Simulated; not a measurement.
# C2ONH5, PBE: a self-consistent calculation at fixed positions

Program: an electronic-structure code (development build), plane waves with its own PAW datasets. The system is an isolated atom, molecule or cluster in a periodic box.

## Input

Lengths are in Å, energies in eV and positions fractional. Keys for the starting density, mixing and convergence are left out.

```yaml
crystal:
  lattice:
    - [9.453745, 0.0, 0.0]
    - [0.0, 11.827886, 0.0]
    - [0.0, 0.0, 9.941595]
  atoms:
    - { symbol: C, position: [0.604500323, 0.422485105, 0.456126123], spin: -1.0 }
    - { symbol: C, position: [0.465375457, 0.444777611, 0.537540181] }
    - { symbol: O, position: [0.507937084, 0.526585866, 0.634200953] }
    - { symbol: "N", position: [0.517469526, 0.628992472, 0.585548318], spin: 1.0 }
    - { symbol: H, position: [0.606579068, 0.480064964, 0.365799047] }
    - { symbol: H, position: [0.58783332, 0.339591225, 0.411001476] }
    - { symbol: H, position: [0.436795714, 0.371581813, 0.585349135] }
    - { symbol: H, position: [0.393420932, 0.485542847, 0.481331519] }
    - { symbol: H, position: [0.408061904, 0.660408775, 0.566951291] }
kpoints:
  mp_grid: { grid: [1, 1, 1], shift: [0.0, 0.0, 0.0] }
magnetization:
  spin_polarized: true
scf:
  occupations: { method: fermi_dirac, width: 0.0396 }
hamiltonian:
  pseudopotentials: { kind: paw }
  xc: pbe
basis:
  ecutwfc: 420
```

## Result

- Free energy: -1526.4198 eV per cell, -169.6022 eV per atom (its zero depends on the PAW datasets)
- Energy extrapolated to zero smearing: -1526.4198 eV per cell
- Valence electrons: 24
- k-points at the start of the run: 1
- Spin: collinear
- Total spin moment of the cell: about 0.0 μB

Electrons near each atom are the smooth valence density's integral over a sphere (radii in Å: C 1.06, O 0.95, N 1.02, H 0.66). The spheres may overlap, only waves up to 11 Å⁻¹ are summed, and the values aren't ionic charges. The spin moments are the program's own, from other spheres that don't overlap.

| Atom | Electrons | Spin moment, μB |
|---|---|---|
| C 1 | 4.13 | -0.17 |
| C 2 | 4.90 | 0.01 |
| O 3 | 6.06 | 0.09 |
| N 4 | 5.25 | 0.25 |
| H 5 | 0.83 | -0.01 |
| H 6 | 0.88 | 0.00 |
| H 7 | 0.97 | 0.00 |
| H 8 | 1.00 | -0.01 |
| H 9 | 0.83 | 0.00 |

Long-wave Fourier components of the smooth valence density, as its integral over the cell times exp(-iG·r), in electrons:

| h k l | d, Å | Re | Im |
|---|---|---|---|
| 0 1 0 | 11.828 | -19.8 | 0.60 |
| 0 0 1 | 9.942 | -19.4 | 6.31 |
| 1 0 0 | 9.454 | -21.2 | 2.16 |
| 0 1 1 | 7.610 | 12.7 | -5.36 |
| 0 1 -1 | 7.610 | 19.0 | 5.26 |
| 1 1 0 | 7.385 | 18.3 | -2.79 |
| 1 -1 0 | 7.385 | 16.6 | -0.67 |
| 1 0 1 | 6.851 | 18.2 | -8.00 |
| 1 0 -1 | 6.851 | 15.8 | 4.73 |
| 1 1 1 | 5.928 | -12.8 | 6.34 |
| 1 1 -1 | 5.928 | -16.6 | -2.81 |
| 1 -1 1 | 5.928 | -16.9 | 7.00 |
| 1 -1 -1 | 5.928 | -9.37 | -5.40 |
| 0 2 0 | 5.914 | 10.5 | 0.04 |

This state isn't known to be the ground state.
